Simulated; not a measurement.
# Cs2Cl6Ti2, r2SCAN: a self-consistent calculation at fixed positions

Program: an electronic-structure code (development build), plane waves with its own PAW datasets. The cell is a known structure type with other elements put in, at an estimated volume. It was generated, and needn't be a real material.

## Input

Lengths are in Å, energies in eV and positions fractional. Keys for the starting density, mixing and convergence are left out.

```yaml
crystal:
  lattice:
    - [3.62324673, 6.27564826, 0.0]
    - [-3.62324673, 6.27564826, 0.0]
    - [0.0, 0.0, 6.0404116]
  atoms:
    - { symbol: Cs, position: [0.3333, 0.3334, 0.75] }
    - { symbol: Cs, position: [0.6666, 0.6667, 0.25] }
    - { symbol: Cl, position: [0.15754, 0.15754, 0.25] }
    - { symbol: Cl, position: [0.84246, 0.31508, 0.75] }
    - { symbol: Cl, position: [0.68492, 0.15754, 0.25] }
    - { symbol: Cl, position: [0.84246, 0.84246, 0.75] }
    - { symbol: Cl, position: [0.15754, 0.68492, 0.25] }
    - { symbol: Cl, position: [0.31508, 0.84246, 0.75] }
    - { symbol: Ti, position: [0.0, 0.0, 0.0] }
    - { symbol: Ti, position: [0.0, 0.0, 0.5] }
kpoints:
  mp_grid: { grid: [3, 3, 3], shift: [0.0, 0.0, 0.5] }
magnetization:
  spin_polarized: false
scf:
  occupations: { method: gaussian, width: 0.1402 }
  lower_state_search: "off"
hamiltonian:
  pseudopotentials: { kind: paw }
  xc: r2scan
basis:
  ecutwfc: 500
```

## Result

- Free energy: -22900.8384 eV per cell, -2290.0838 eV per atom (its zero depends on the PAW datasets)
- Energy extrapolated to zero smearing: -22900.7329 eV per cell
- Valence electrons: 84
- k-points at the start of the run: 8
- Spin: not polarised

Electrons near each atom are the smooth valence density's integral over a sphere (radii in Å: Cs 1.40, Cl 1.28, Ti 1.40). The spheres may overlap, only waves up to 11 Å⁻¹ are summed, and the values aren't ionic charges.

| Atom | Electrons |
|---|---|
| Cs 1 | 6.68 |
| Cs 2 | 6.68 |
| Cl 3 | 6.30 |
| Cl 4 | 6.29 |
| Cl 5 | 6.29 |
| Cl 6 | 6.30 |
| Cl 7 | 6.29 |
| Cl 8 | 6.29 |
| Ti 9 | 10.91 |
| Ti 10 | 10.91 |

Long-wave Fourier components of the smooth valence density, as its integral over the cell times exp(-iG·r), in electrons:

| h k l | d, Å | Re | Im |
|---|---|---|---|
| 1 1 0 | 6.276 | 22.5 | 0.00 |
| 0 1 0 | 6.276 | 22.5 | 0.00 |
| 1 0 0 | 6.276 | 22.5 | 0.00 |
| 1 1 1 | 4.352 | -1.12 | 0.00 |
| 1 1 -1 | 4.352 | 1.12 | 0.00 |
| 0 1 1 | 4.352 | 1.11 | 0.00 |
| 0 1 -1 | 4.352 | -1.11 | 0.00 |
| 1 0 1 | 4.352 | 1.11 | 0.00 |
| 1 0 -1 | 4.352 | -1.11 | 0.00 |
| 1 2 0 | 3.623 | 16.2 | 0.00 |
| 2 1 0 | 3.623 | 16.2 | 0.00 |
| 1 -1 0 | 3.623 | 16.2 | 0.01 |
| 2 2 0 | 3.138 | 0.88 | 0.00 |
| 0 2 0 | 3.138 | 0.88 | 0.00 |

This state isn't known to be the ground state.
